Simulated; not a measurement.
# Pt2ZnCdH2Y2C, r2SCAN: a self-consistent calculation at fixed positions

Program: an electronic-structure code (development build), plane waves with its own PAW datasets. The cell is a stack of two films. It was generated, and needn't be a real material.

## Input

Lengths are in Å, energies in eV and positions fractional. Keys for the starting density, mixing and convergence are left out.

```yaml
crystal:
  lattice:
    - [7.920453, 0.122021, 0.067604]
    - [-0.052371, -3.25698, -0.015297]
    - [0.052371, 0.027609, 6.074184]
  atoms:
    - { symbol: Pt, position: [0.572242, 0.675639, 0.230509] }
    - { symbol: Pt, position: [0.069468, 0.626817, 0.243806] }
    - { symbol: Zn, position: [0.363594, 0.129769, 0.192168] }
    - { symbol: Cd, position: [0.821526, 0.060211, 0.153364] }
    - { symbol: H, position: [0.053435, 0.551464, 0.557603] }
    - { symbol: H, position: [0.769467, 0.048986, 0.726047] }
    - { symbol: "Y", position: [0.673908, 0.577841, 0.561106] }
    - { symbol: "Y", position: [0.155215, 0.071157, 0.750721] }
    - { symbol: C, position: [0.401505, 0.532215, 0.948976] }
kpoints:
  mp_grid: { grid: [3, 6, 3], shift: [0.5, 0.5, 0.0] }
magnetization:
  spin_polarized: false
scf:
  occupations: { method: fermi_dirac, width: 0.0516 }
  lower_state_search: "off"
hamiltonian:
  pseudopotentials: { kind: paw }
  xc: r2scan
basis:
  ecutwfc: 500
```

## Result

- Free energy: -44667.3273 eV per cell, -4963.0364 eV per atom (its zero depends on the PAW datasets)
- Energy extrapolated to zero smearing: -44667.3142 eV per cell
- Valence electrons: 96
- k-points at the start of the run: 27
- Spin: not polarised

Electrons near each atom are the smooth valence density's integral over a sphere (radii in Å: Pt 1.40, Zn 1.40, Cd 1.40, H 0.66, Y 1.40, C 1.06). The spheres may overlap, only waves up to 11 Å⁻¹ are summed, and the values aren't ionic charges.

| Atom | Electrons |
|---|---|
| Pt 1 | 17.69 |
| Pt 2 | 16.91 |
| Zn 3 | 11.85 |
| Cd 4 | 19.14 |
| H 5 | 0.68 |
| H 6 | 0.70 |
| Y 7 | 9.40 |
| Y 8 | 8.76 |
| C 9 | 3.43 |

Long-wave Fourier components of the smooth valence density, as its integral over the cell times exp(-iG·r), in electrons:

| h k l | d, Å | Re | Im |
|---|---|---|---|
| 1 0 0 | 7.917 | -0.18 | 7.64 |
| 0 0 1 | 6.073 | 10.9 | -42.0 |
| 1 0 1 | 4.859 | 9.96 | 0.78 |
| 1 0 -1 | 4.780 | -8.34 | -4.30 |
| 2 0 0 | 3.958 | 0.00 | -8.54 |
| 2 0 1 | 3.342 | 4.48 | 5.06 |
| 2 0 -1 | 3.291 | -6.24 | 25.2 |
| 0 1 0 | 3.256 | 3.30 | 8.03 |
| 1 -1 0 | 3.045 | 9.97 | 4.73 |
| 0 0 2 | 3.037 | -32.6 | -24.5 |
| 1 1 0 | 2.978 | 0.50 | -0.07 |
| 0 1 -1 | 2.880 | 2.20 | -4.65 |
| 0 1 1 | 2.859 | 19.0 | -6.36 |
| 1 0 2 | 2.851 | 7.99 | 5.24 |

This state isn't known to be the ground state.
